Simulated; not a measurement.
# BaAs2Mo2, r2SCAN: a self-consistent calculation at fixed positions

Program: an electronic-structure code (development build), plane waves with its own PAW datasets. The cell is a known structure type with other elements put in, then strained and with its atoms displaced. It was generated, and needn't be a real material.

## Input

Lengths are in Å, energies in eV and positions fractional. Keys for the starting density, mixing and convergence are left out.

```yaml
crystal:
  lattice:
    - [-0.008279, 4.072948, 0.006794]
    - [4.077407, -0.008279, -0.005399]
    - [2.043438, 2.021169, -6.715098]
  atoms:
    - { symbol: Ba, position: [0.0027, 0.989366, 0.002048] }
    - { symbol: As, position: [0.340768, 0.34315, 0.313892] }
    - { symbol: As, position: [0.658417, 0.604096, 0.724656] }
    - { symbol: Mo, position: [0.732316, 0.265856, 0.489768] }
    - { symbol: Mo, position: [0.265529, 0.758284, 0.502664] }
kpoints:
  mp_grid: { grid: [5, 5, 3], shift: [0.0, 0.0, 0.0] }
magnetization:
  spin_polarized: false
scf:
  occupations: { method: tetrahedron }
  lower_state_search: "off"
hamiltonian:
  pseudopotentials: { kind: paw }
  xc: r2scan
basis:
  ecutwfc: 500
```

## Result

- Free energy: -25630.6648 eV per cell, -5126.1330 eV per atom (its zero depends on the PAW datasets)
- Valence electrons: 68
- k-points at the start of the run: 38
- Spin: not polarised

Electrons near each atom are the smooth valence density's integral over a sphere (radii in Å: Ba 1.40, As 1.40, Mo 1.40). The spheres may overlap, only waves up to 11 Å⁻¹ are summed, and the values aren't ionic charges.

| Atom | Electrons |
|---|---|
| Ba 1 | 7.36 |
| As 2 | 14.86 |
| As 3 | 14.46 |
| Mo 4 | 12.98 |
| Mo 5 | 12.92 |

Long-wave Fourier components of the smooth valence density, as its integral over the cell times exp(-iG·r), in electrons:

| h k l | d, Å | Re | Im |
|---|---|---|---|
| 0 0 1 | 6.716 | -24.4 | 0.25 |
| 0 1 1 | 3.904 | -7.33 | -0.24 |
| 1 0 0 | 3.901 | -9.72 | -0.13 |
| 0 1 0 | 3.899 | -11.2 | -2.27 |
| 1 0 1 | 3.894 | -7.44 | 1.76 |
| 0 0 2 | 3.358 | 3.30 | 5.15 |
| 0 1 2 | 3.019 | 23.8 | -1.41 |
| 1 0 -1 | 3.018 | 23.6 | 2.37 |
| 0 1 -1 | 3.011 | 21.6 | 5.28 |
| 1 0 2 | 3.008 | 18.2 | -4.66 |
| 1 -1 0 | 2.887 | 7.67 | -4.68 |
| 1 1 1 | 2.876 | 8.17 | 1.72 |
| 1 -1 -1 | 2.657 | 7.88 | 0.98 |
| 1 -1 1 | 2.649 | 14.0 | 1.67 |

This state isn't known to be the ground state.
